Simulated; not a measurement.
# BaEr2NiO5, r2SCAN: a self-consistent calculation at fixed positions

Program: an electronic-structure code (development build), plane waves with its own PAW datasets. The cell matches entry 1008460 of the Crystallography Open Database, at 1.018 times its volume per atom.

## Input

Lengths are in Å, energies in eV and positions fractional. Keys for the starting density, mixing and convergence are left out.

```yaml
crystal:
  lattice:
    - [-1.88799224, 2.88884287, 5.68389215]
    - [1.88799224, -2.88884287, 5.68389215]
    - [1.88799224, 2.88884287, -5.68389215]
  atoms:
    - { symbol: Ba, position: [0.5, 0.0, 0.5] }
    - { symbol: Er, position: [0.2028, 0.2028, 0.0] }
    - { symbol: Er, position: [0.7972, 0.7972, 0.0] }
    - { symbol: Ni, position: [0.0, 0.5, 0.5] }
    - { symbol: O, position: [0.3905, 0.6487, 0.7418] }
    - { symbol: O, position: [0.9069, 0.6487, 0.2582] }
    - { symbol: O, position: [0.6095, 0.3513, 0.2582] }
    - { symbol: O, position: [0.0931, 0.3513, 0.7418] }
    - { symbol: O, position: [0.0, 0.0, 0.0] }
kpoints:
  mp_grid: { grid: [4, 5, 6], shift: [0.5, 0.0, 0.0] }
magnetization:
  spin_polarized: false
scf:
  occupations: { method: gaussian, width: 0.0449 }
  lower_state_search: standard
hamiltonian:
  pseudopotentials: { kind: paw }
  xc: r2scan
basis:
  ecutwfc: 500
```

## Result

- Free energy: -38857.0647 eV per cell, -4317.4516 eV per atom (its zero depends on the PAW datasets)
- Energy extrapolated to zero smearing: -38857.0421 eV per cell
- Valence electrons: 102
- k-points at the start of the run: 60
- Spin: not polarised

Electrons near each atom are the smooth valence density's integral over a sphere (radii in Å: Ba 1.40, Er 1.40, Ni 1.38, O 0.95). The spheres may overlap, only waves up to 11 Å⁻¹ are summed, and the values aren't ionic charges.

| Atom | Electrons |
|---|---|
| Ba 1 | 7.34 |
| Er 2 | 20.06 |
| Er 3 | 20.06 |
| Ni 4 | 17.96 |
| O 5 | 5.67 |
| O 6 | 5.67 |
| O 7 | 5.67 |
| O 8 | 5.67 |
| O 9 | 5.79 |

Long-wave Fourier components of the smooth valence density, as its integral over the cell times exp(-iG·r), in electrons:

| h k l | d, Å | Re | Im |
|---|---|---|---|
| 1 1 -1 | 5.684 | -9.15 | 0.00 |
| 0 1 -1 | 5.151 | 26.5 | 0.00 |
| 1 0 0 | 5.151 | 26.5 | 0.00 |
| 0 1 0 | 3.583 | -7.59 | 0.00 |
| 1 0 -1 | 3.583 | -7.59 | 0.00 |
| 1 2 -2 | 3.169 | -9.52 | 0.00 |
| 2 1 -1 | 3.169 | -9.52 | 0.00 |
| 0 0 1 | 3.161 | 16.2 | 0.00 |
| 1 -1 0 | 3.161 | 16.2 | 0.00 |
| 1 -1 1 | 2.889 | 31.4 | 0.00 |
| 2 2 -2 | 2.842 | 16.6 | 0.00 |
| 0 2 -1 | 2.762 | -34.1 | 0.00 |
| 1 1 0 | 2.762 | -34.1 | 0.00 |
| 1 1 -2 | 2.762 | -34.1 | 0.00 |

This state isn't known to be the ground state.
